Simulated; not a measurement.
# Sb2I2Te2, PBE: a self-consistent calculation at fixed positions

Program: an electronic-structure code (development build), plane waves with its own PAW datasets. The cell is a crystal's, with a point defect. It was generated, and needn't be a real material.

## Input

Lengths are in Å, energies in eV and positions fractional. Keys for the starting density, mixing and convergence are left out.

```yaml
crystal:
  lattice:
    - [7.439409, -0.020733, 0.102964]
    - [0.439199, 5.817481, 3.936741]
    - [-1.10158, -1.007832, 3.945929]
  atoms:
    - { symbol: Sb, position: [0.74436, 0.510716, 0.619897] }
    - { symbol: Sb, position: [0.239859, 0.490811, 0.333705] }
    - { symbol: I, position: [0.110338, 0.24538, 0.955072] }
    - { symbol: Te, position: [0.90205, 0.759087, 0.067214] }
    - { symbol: I, position: [0.658408, 0.192652, 0.234694] }
    - { symbol: Te, position: [0.358358, 0.800348, 0.793812] }
kpoints:
  mp_grid: { grid: [3, 3, 5], shift: [0.0, 0.0, 0.0] }
magnetization:
  spin_polarized: false
scf:
  occupations: { method: fermi_dirac }
  lower_state_search: "off"
hamiltonian:
  pseudopotentials: { kind: paw }
  xc: pbe
basis:
  ecutwfc: 420
```

## Result

- Free energy: -41954.7390 eV per cell, -6992.4565 eV per atom (its zero depends on the PAW datasets)
- Energy extrapolated to zero smearing: -41954.7356 eV per cell
- Valence electrons: 96
- k-points at the start of the run: 23
- Spin: not polarised

Electrons near each atom are the smooth valence density's integral over a sphere (radii in Å: Sb 1.40, I 1.40, Te 1.40). The spheres may overlap, only waves up to 11 Å⁻¹ are summed, and the values aren't ionic charges.

| Atom | Electrons |
|---|---|
| Sb 1 | 12.85 |
| Sb 2 | 13.00 |
| I 3 | 15.12 |
| Te 4 | 14.05 |
| I 5 | 15.07 |
| Te 6 | 13.98 |

Long-wave Fourier components of the smooth valence density, as its integral over the cell times exp(-iG·r), in electrons:

| h k l | d, Å | Re | Im |
|---|---|---|---|
| 1 0 0 | 7.120 | 6.36 | 0.20 |
| 0 1 0 | 6.610 | -15.1 | -1.45 |
| 1 1 0 | 5.274 | -1.87 | 0.32 |
| 1 -1 0 | 4.505 | -7.00 | 1.90 |
| 0 1 1 | 3.956 | 0.45 | 1.16 |
| 1 0 -1 | 3.875 | 7.41 | -2.95 |
| 0 0 1 | 3.848 | 13.2 | -4.38 |
| 1 -1 -1 | 3.790 | 5.64 | 1.99 |
| 2 0 0 | 3.560 | -21.0 | -3.20 |
| 2 1 0 | 3.362 | -22.5 | 5.17 |
| 0 2 0 | 3.305 | -18.6 | -0.94 |
| 1 1 1 | 3.201 | 28.3 | 0.18 |
| 1 2 0 | 3.195 | 5.30 | 1.24 |
| 2 0 -1 | 3.084 | 27.3 | -1.90 |

This state isn't known to be the ground state.
